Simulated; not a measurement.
# Pd2La2Zn2Te6, PBE with spin-orbit coupling: a self-consistent calculation at fixed positions

Program: an electronic-structure code (development build), plane waves with its own PAW datasets. The cell is a known structure type with other elements put in, then strained and with its atoms displaced. It was generated, and needn't be a real material.

## Input

Lengths are in Å, energies in eV and positions fractional. Keys for the starting density, mixing and convergence are left out.

```yaml
crystal:
  lattice:
    - [4.129984, -0.003128, 0.005158]
    - [2.070722, -7.551878, 0.007824]
    - [-0.01374, 0.007629, -10.98969]
  atoms:
    - { symbol: Pd, position: [0.756693, 0.530583, 0.752888] }
    - { symbol: Pd, position: [0.276156, 0.476348, 0.256825] }
    - { symbol: La, position: [0.007544, 0.018904, 0.984818] }
    - { symbol: La, position: [0.990031, 0.001537, 0.498346] }
    - { symbol: Zn, position: [0.460639, 0.06229, 0.744204] }
    - { symbol: Zn, position: [0.533648, 0.909988, 0.246497] }
    - { symbol: Te, position: [0.380966, 0.246776, 0.913164] }
    - { symbol: Te, position: [0.60814, 0.756375, 0.417306] }
    - { symbol: Te, position: [0.649628, 0.731657, 0.077819] }
    - { symbol: Te, position: [0.392281, 0.254961, 0.565358] }
    - { symbol: Te, position: [0.051752, 0.888385, 0.752878] }
    - { symbol: Te, position: [0.979637, 0.105434, 0.250806] }
kpoints:
  mp_grid: { grid: [5, 3, 2], shift: [0.0, 0.5, 0.5] }
magnetization:
  noncollinear: true
  spin_orbit: true
scf:
  occupations: { method: gaussian, width: 0.0938 }
hamiltonian:
  pseudopotentials: { kind: paw_fr }
  xc: pbe
basis:
  ecutwfc: 420
```

## Result

- Free energy: -74993.2297 eV per cell, -6249.4358 eV per atom (its zero depends on the PAW datasets)
- Energy extrapolated to zero smearing: -74993.2044 eV per cell
- Valence electrons: 178
- k-points at the start of the run: 15
- Spin: spinor wavefunctions, with every site's spin moment under 0.01 μB

Electrons near each atom are the smooth valence density's integral over a sphere (radii in Å: Pd 1.40, La 1.40, Zn 1.40, Te 1.40). The spheres may overlap, only waves up to 11 Å⁻¹ are summed, and the values aren't ionic charges.

| Atom | Electrons |
|---|---|
| Pd 1 | 16.85 |
| Pd 2 | 16.85 |
| La 3 | 8.52 |
| La 4 | 8.52 |
| Zn 5 | 11.95 |
| Zn 6 | 12.11 |
| Te 7 | 14.41 |
| Te 8 | 14.41 |
| Te 9 | 14.24 |
| Te 10 | 14.29 |
| Te 11 | 14.47 |
| Te 12 | 14.39 |

Long-wave Fourier components of the smooth valence density, as its integral over the cell times exp(-iG·r), in electrons:

| h k l | d, Å | Re | Im |
|---|---|---|---|
| 0 0 1 | 10.990 | -1.17 | 0.11 |
| 0 1 0 | 7.550 | 26.2 | 1.60 |
| 0 1 -1 | 6.227 | -14.2 | -1.03 |
| 0 1 1 | 6.219 | 12.2 | 2.50 |
| 0 0 2 | 5.495 | -34.0 | 5.47 |
| 0 1 -2 | 4.446 | 3.20 | -5.54 |
| 0 1 2 | 4.440 | 6.04 | -3.19 |
| 1 1 0 | 3.985 | -20.0 | -2.90 |
| 1 0 0 | 3.982 | -19.3 | -0.79 |
| 0 2 0 | 3.775 | 7.54 | -1.98 |
| 1 1 -1 | 3.750 | 1.88 | -0.96 |
| 1 0 -1 | 3.746 | 6.18 | -0.50 |
| 1 1 1 | 3.743 | -4.26 | -4.53 |
| 1 0 1 | 3.741 | -0.09 | 4.53 |

This state isn't known to be the ground state.
